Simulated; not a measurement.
# Os4Th2, r2SCANh: a self-consistent calculation at fixed positions

Program: an electronic-structure code (development build), plane waves with its own PAW datasets. The cell is a known structure type with other elements put in, at an estimated volume. It was generated, and needn't be a real material.

## Input

Lengths are in Å, energies in eV and positions fractional. Keys for the starting density, mixing and convergence are left out.

```yaml
crystal:
  lattice:
    - [0.0, 3.798907, 3.798907]
    - [3.798907, 0.0, 3.798907]
    - [3.798907, 3.798907, 0.0]
  atoms:
    - { symbol: Os, position: [0.625, 0.625, 0.625], spin: 2.0 }
    - { symbol: Os, position: [0.125, 0.625, 0.625], spin: 2.0 }
    - { symbol: Os, position: [0.625, 0.625, 0.125], spin: 2.0 }
    - { symbol: Os, position: [0.625, 0.125, 0.625], spin: 2.0 }
    - { symbol: Th, position: [0.0, 0.0, 0.0], spin: 0.0 }
    - { symbol: Th, position: [0.25, 0.25, 0.25], spin: 0.0 }
kpoints:
  mp_grid: { grid: [4, 4, 4], shift: [0, 0, 0] }
magnetization:
  spin_polarized: true
scf:
  occupations: { method: fermi_dirac }
hamiltonian:
  pseudopotentials: { kind: paw }
  xc: r2scanh
basis:
  ecutwfc: 500
```

## Result

- Free energy: -72071.6482 eV per cell, -12011.9414 eV per atom (its zero depends on the PAW datasets)
- Energy extrapolated to zero smearing: -72071.5956 eV per cell
- Valence electrons: 88
- k-points at the start of the run: 8
- Spin: collinear, with every site's spin moment under 0.01 μB

Electrons near each atom are the smooth valence density's integral over a sphere (radii in Å: Os 1.40, Th 1.40). The spheres may overlap, only waves up to 11 Å⁻¹ are summed, and the values aren't ionic charges.

| Atom | Electrons |
|---|---|
| Os 1 | 15.12 |
| Os 2 | 15.12 |
| Os 3 | 15.12 |
| Os 4 | 15.12 |
| Th 5 | 8.72 |
| Th 6 | 8.72 |

Long-wave Fourier components of the smooth valence density, as its integral over the cell times exp(-iG·r), in electrons:

| h k l | d, Å | Re | Im |
|---|---|---|---|
| 0 0 1 | 4.387 | -10.4 | 10.4 |
| 0 1 0 | 4.387 | -10.4 | 10.4 |
| 1 0 0 | 4.387 | -10.4 | 10.4 |
| 1 1 1 | 4.387 | -10.4 | -10.4 |
| 1 2 1 | 2.686 | 5.69 | 0.00 |
| 2 1 1 | 2.686 | 5.69 | 0.00 |
| 0 1 -1 | 2.686 | 5.69 | 0.00 |
| 1 0 -1 | 2.686 | 5.69 | 0.00 |
| 1 1 2 | 2.686 | 5.69 | 0.00 |
| 1 -1 0 | 2.686 | 5.69 | 0.00 |
| 0 1 2 | 2.291 | 10.9 | 10.9 |
| 0 2 1 | 2.291 | 10.9 | 10.9 |
| 1 0 2 | 2.291 | 10.9 | 10.9 |
| 1 1 -1 | 2.291 | 10.9 | -10.9 |

This state isn't known to be the ground state.
